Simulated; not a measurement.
# Ni2ZrIn, HSE06: a self-consistent calculation at fixed positions

Program: an electronic-structure code (development build), plane waves with its own PAW datasets. The cell is a known structure type with other elements put in, then strained and with its atoms displaced. It was generated, and needn't be a real material.

## Input

Lengths are in Å, energies in eV and positions fractional. Keys for the starting density, mixing and convergence are left out.

```yaml
crystal:
  lattice:
    - [-0.053991, 3.085492, 3.048988]
    - [3.064878, -0.082387, 3.077384]
    - [3.012258, 3.061268, -0.029767]
  atoms:
    - { symbol: Ni, position: [0.204474, 0.221039, 0.312347] }
    - { symbol: Ni, position: [0.733122, 0.779584, 0.736469] }
    - { symbol: Zr, position: [0.968053, 0.986146, 0.005911] }
    - { symbol: In, position: [0.509758, 0.454671, 0.538384] }
kpoints:
  mp_grid: { grid: [3, 3, 3], shift: [0, 0, 0] }
magnetization:
  spin_polarized: false
scf:
  occupations: { method: cold, width: 0.0529 }
hamiltonian:
  pseudopotentials: { kind: paw }
  xc: hse06
basis:
  ecutwfc: 420
```

## Result

The hybrid ran on the mesh above. Its free energy and density were then corrected to a 5×5×5 mesh, by adding the change that a PBE run showed between the two meshes.

- Free energy: -21464.4257 eV per cell, -5366.1064 eV per atom (its zero depends on the PAW datasets)
- Valence electrons: 61
- k-points at the start of the run: 14
- Spin: not polarised

Electrons near each atom are the smooth valence density's integral over a sphere (radii in Å: Ni 1.38, Zr 1.40, In 1.40). The spheres may overlap, only waves up to 11 Å⁻¹ are summed, and the values aren't ionic charges.

| Atom | Electrons |
|---|---|
| Ni 1 | 17.98 |
| Ni 2 | 18.00 |
| Zr 3 | 10.15 |
| In 4 | 11.88 |

Long-wave Fourier components of the smooth valence density, as the integral over the cell of the density times exp(-iG·r), in electrons:

| h k l | d, Å | Re | Im |
|---|---|---|---|
| 0 1 0 | 3.626 | 4.15 | -1.86 |
| 1 0 0 | 3.582 | 0.85 | 2.47 |
| 0 0 1 | 3.544 | -8.32 | 2.88 |
| 1 1 1 | 3.499 | -2.93 | 1.85 |
| 1 0 1 | 3.113 | -14.1 | -2.51 |
| 1 1 0 | 3.078 | -12.9 | -1.71 |
| 0 1 1 | 3.064 | -13.6 | 4.94 |
| 1 -1 0 | 2.222 | 31.3 | 3.08 |
| 0 1 -1 | 2.209 | 28.9 | 6.30 |
| 1 0 -1 | 2.172 | 28.7 | 9.09 |
| 1 2 1 | 2.171 | 30.4 | 3.44 |
| 2 1 1 | 2.168 | 30.1 | 6.38 |
| 1 1 2 | 2.147 | 30.1 | -3.05 |
| 1 -1 1 | 1.900 | -7.36 | 2.35 |

This state isn't known to be the ground state. Spin polarisation was switched off, and a magnetic state may lie much lower.
